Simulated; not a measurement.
# Pd2Tl4, PBE: a self-consistent calculation at fixed positions

Program: an electronic-structure code (development build), plane waves with its own PAW datasets. The cell is a known structure type with other elements put in, then strained and with its atoms displaced. It was generated, and needn't be a real material.

## Input

Lengths are in Å, energies in eV and positions fractional. Keys for the starting density, mixing and convergence are left out.

```yaml
crystal:
  lattice:
    - [-0.196542, -0.073229, 5.461542]
    - [3.438816, -3.48184, 2.650838]
    - [3.538228, 3.38471, -2.905641]
  atoms:
    - { symbol: Pd, position: [0.253469, 0.006706, 0.001981] }
    - { symbol: Pd, position: [0.759036, 0.007167, 0.002565] }
    - { symbol: Tl, position: [0.65717, 0.505784, 0.813296] }
    - { symbol: Tl, position: [0.163729, 0.179329, 0.492845] }
    - { symbol: Tl, position: [0.348798, 0.504803, 0.189122] }
    - { symbol: Tl, position: [0.838975, 0.816118, 0.497984] }
kpoints:
  mp_grid: { grid: [4, 4, 4], shift: [0.5, 0.0, 0.0] }
magnetization:
  spin_polarized: false
scf:
  occupations: { method: fermi_dirac }
  lower_state_search: "off"
hamiltonian:
  pseudopotentials: { kind: paw }
  xc: pbe
basis:
  ecutwfc: 420
```

## Result

- Free energy: -59722.7477 eV per cell, -9953.7913 eV per atom (its zero depends on the PAW datasets)
- Energy extrapolated to zero smearing: -59722.7070 eV per cell
- Valence electrons: 88
- k-points at the start of the run: 32
- Spin: not polarised

Electrons near each atom are the smooth valence density's integral over a sphere (radii in Å: Pd 1.40, Tl 1.40). The spheres may overlap, only waves up to 11 Å⁻¹ are summed, and the values aren't ionic charges.

| Atom | Electrons |
|---|---|
| Pd 1 | 17.31 |
| Pd 2 | 17.32 |
| Tl 3 | 11.32 |
| Tl 4 | 11.34 |
| Tl 5 | 11.33 |
| Tl 6 | 11.33 |

Long-wave Fourier components of the smooth valence density, as its integral over the cell times exp(-iG·r), in electrons:

| h k l | d, Å | Re | Im |
|---|---|---|---|
| 0 1 0 | 4.934 | 18.7 | -0.54 |
| 0 0 1 | 4.790 | 17.9 | -1.05 |
| 1 0 -1 | 4.451 | 1.18 | 0.23 |
| 1 1 -1 | 4.311 | 0.89 | 0.18 |
| 1 0 0 | 4.191 | -0.29 | 0.09 |
| 1 1 0 | 4.146 | 0.65 | -0.63 |
| 0 1 1 | 3.481 | 12.9 | -1.55 |
| 0 1 -1 | 3.395 | 13.4 | -0.50 |
| 1 -1 -1 | 2.781 | -19.1 | 0.50 |
| 1 0 -2 | 2.761 | 18.8 | -0.45 |
| 2 1 -1 | 2.724 | 3.29 | 1.15 |
| 1 1 -2 | 2.705 | -18.8 | 0.79 |
| 1 -1 0 | 2.693 | 19.3 | -0.17 |
| 1 2 -1 | 2.679 | 19.0 | -0.67 |

This state isn't known to be the ground state.
